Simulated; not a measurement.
# Rh2Sn7Li2, r2SCAN: a self-consistent calculation at fixed positions

Program: an electronic-structure code (development build), plane waves with its own PAW datasets. The cell is a crystal's, with a point defect. It was generated, and needn't be a real material.

## Input

Lengths are in Å, energies in eV and positions fractional. Keys for the starting density, mixing and convergence are left out.

```yaml
crystal:
  lattice:
    - [0.002345, 6.530992, 0.020057]
    - [6.460508, 0.002345, 0.000958]
    - [3.230603, 3.249423, -5.611089]
  atoms:
    - { symbol: Rh, position: [0.29416, 0.282631, 0.480119] }
    - { symbol: Rh, position: [0.722621, 0.807958, 0.50945] }
    - { symbol: Sn, position: [0.717857, 0.503871, 0.268206] }
    - { symbol: Sn, position: [0.004916, 0.213432, 0.266195] }
    - { symbol: Sn, position: [0.187773, 0.69334, 0.287813] }
    - { symbol: Sn, position: [0.786398, 0.281572, 0.713794] }
    - { symbol: Sn, position: [0.956455, 0.798164, 0.741819] }
    - { symbol: Sn, position: [0.459677, 0.987157, 0.769526] }
    - { symbol: Sn, position: [0.284787, 0.435929, 0.767558] }
    - { symbol: Li, position: [0.990803, 0.007748, 0.975706] }
    - { symbol: Li, position: [0.489494, 0.458687, 0.025331] }
kpoints:
  mp_grid: { grid: [3, 3, 3], shift: [0.0, 0.5, 0.0] }
magnetization:
  spin_polarized: false
scf:
  occupations: { method: fermi_dirac }
  lower_state_search: "off"
hamiltonian:
  pseudopotentials: { kind: paw }
  xc: r2scan
basis:
  ecutwfc: 500
```

## Result

- Free energy: -55511.4005 eV per cell, -5046.4910 eV per atom (its zero depends on the PAW datasets)
- Energy extrapolated to zero smearing: -55511.3331 eV per cell
- Valence electrons: 138
- k-points at the start of the run: 14
- Spin: not polarised

Electrons near each atom are the smooth valence density's integral over a sphere (radii in Å: Rh 1.40, Sn 1.40, Li 1.40). The spheres may overlap, only waves up to 11 Å⁻¹ are summed, and the values aren't ionic charges.

| Atom | Electrons |
|---|---|
| Rh 1 | 16.40 |
| Rh 2 | 16.29 |
| Sn 3 | 12.41 |
| Sn 4 | 12.46 |
| Sn 5 | 12.23 |
| Sn 6 | 12.35 |
| Sn 7 | 12.25 |
| Sn 8 | 12.43 |
| Sn 9 | 12.31 |
| Li 10 | 2.89 |
| Li 11 | 2.83 |

Long-wave Fourier components of the smooth valence density, as its integral over the cell times exp(-iG·r), in electrons:

| h k l | d, Å | Re | Im |
|---|---|---|---|
| 1 0 0 | 5.662 | 7.22 | 0.84 |
| 1 0 1 | 5.632 | -0.34 | -15.9 |
| 0 0 1 | 5.622 | -30.4 | 10.7 |
| 0 1 0 | 5.602 | -8.63 | -5.53 |
| 0 1 1 | 5.601 | 0.85 | 16.4 |
| 1 1 1 | 4.595 | -2.29 | -19.7 |
| 1 -1 0 | 4.591 | 15.5 | 3.63 |
| 1 1 0 | 3.565 | -10.3 | 8.31 |
| 1 -1 -1 | 3.563 | -16.2 | -0.26 |
| 1 1 2 | 3.550 | -27.6 | 5.43 |
| 1 -1 1 | 3.549 | -14.9 | -8.43 |
| 2 0 1 | 3.265 | 2.23 | 5.39 |
| 1 0 -1 | 3.259 | 3.25 | 6.57 |
| 0 1 -1 | 3.242 | -0.01 | -12.3 |

This state isn't known to be the ground state.
